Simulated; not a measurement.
# Si12Ir4, PBE: a self-consistent calculation at fixed positions

Program: an electronic-structure code (development build), plane waves with its own PAW datasets. The cell is a known structure type with other elements put in, at an estimated volume. It was generated, and needn't be a real material.

## Input

Lengths are in Å, energies in eV and positions fractional. Keys for the starting density, mixing and convergence are left out.

```yaml
crystal:
  lattice:
    - [-3.907578, 3.907578, 3.907578]
    - [3.907578, -3.907578, 3.907578]
    - [3.907578, 3.907578, -3.907578]
  atoms:
    - { symbol: Si, position: [0.5, 0.157, 0.343] }
    - { symbol: Si, position: [0.814, 0.157, 0.657] }
    - { symbol: Si, position: [0.5, 0.843, 0.657] }
    - { symbol: Si, position: [0.186, 0.843, 0.343] }
    - { symbol: Si, position: [0.343, 0.5, 0.157] }
    - { symbol: Si, position: [0.657, 0.814, 0.157] }
    - { symbol: Si, position: [0.657, 0.5, 0.843] }
    - { symbol: Si, position: [0.343, 0.186, 0.843] }
    - { symbol: Si, position: [0.157, 0.343, 0.5] }
    - { symbol: Si, position: [0.157, 0.657, 0.814] }
    - { symbol: Si, position: [0.843, 0.657, 0.5] }
    - { symbol: Si, position: [0.843, 0.343, 0.186] }
    - { symbol: Ir, position: [0.5, 0.5, 0.5] }
    - { symbol: Ir, position: [0.0, 0.0, 0.5] }
    - { symbol: Ir, position: [0.5, 0.0, 0.0] }
    - { symbol: Ir, position: [0.0, 0.5, 0.0] }
kpoints:
  mp_grid: { grid: [3, 3, 3], shift: [0.0, 0.0, 0.0] }
magnetization:
  spin_polarized: false
scf:
  occupations: { method: fermi_dirac }
  lower_state_search: "off"
hamiltonian:
  pseudopotentials: { kind: paw }
  xc: pbe
basis:
  ecutwfc: 420
```

## Result

- Free energy: -55364.4542 eV per cell, -3460.2784 eV per atom (its zero depends on the PAW datasets)
- Energy extrapolated to zero smearing: -55364.3426 eV per cell
- Valence electrons: 116
- k-points at the start of the run: 4
- Spin: not polarised

Electrons near each atom are the smooth valence density's integral over a sphere (radii in Å: Si 1.40, Ir 1.40). The spheres may overlap, only waves up to 11 Å⁻¹ are summed, and the values aren't ionic charges.

| Atom | Electrons |
|---|---|
| Si 1 | 4.09 |
| Si 2 | 4.09 |
| Si 3 | 4.09 |
| Si 4 | 4.09 |
| Si 5 | 4.09 |
| Si 6 | 4.09 |
| Si 7 | 4.09 |
| Si 8 | 4.09 |
| Si 9 | 4.09 |
| Si 10 | 4.09 |
| Si 11 | 4.09 |
| Si 12 | 4.09 |
| Ir 13 | 17.17 |
| Ir 14 | 17.17 |
| Ir 15 | 17.17 |
| Ir 16 | 17.17 |

Long-wave Fourier components of the smooth valence density, as the integral over the cell of the density times exp(-iG·r), in electrons:

| h k l | d, Å | Re | Im |
|---|---|---|---|
| 1 0 0 | 5.526 | -3.37 | 0.00 |
| 0 0 1 | 5.526 | -3.37 | 0.00 |
| 0 1 0 | 5.526 | -3.37 | 0.00 |
| 0 1 -1 | 5.526 | -3.37 | 0.00 |
| 1 0 -1 | 5.526 | -3.37 | 0.00 |
| 1 -1 0 | 5.526 | -3.37 | 0.00 |
| 1 1 -1 | 3.908 | -47.6 | 0.00 |
| 1 -1 1 | 3.908 | -47.6 | 0.00 |
| 1 -1 -1 | 3.908 | -47.6 | 0.00 |
| 0 1 -2 | 3.191 | -1.56 | 0.00 |
| 0 2 -1 | 3.191 | -1.56 | 0.00 |
| 1 0 1 | 3.191 | -1.56 | 0.00 |
| 1 1 0 | 3.191 | -1.56 | 0.00 |
| 1 1 -2 | 3.191 | -1.56 | 0.00 |

This state isn't known to be the ground state.
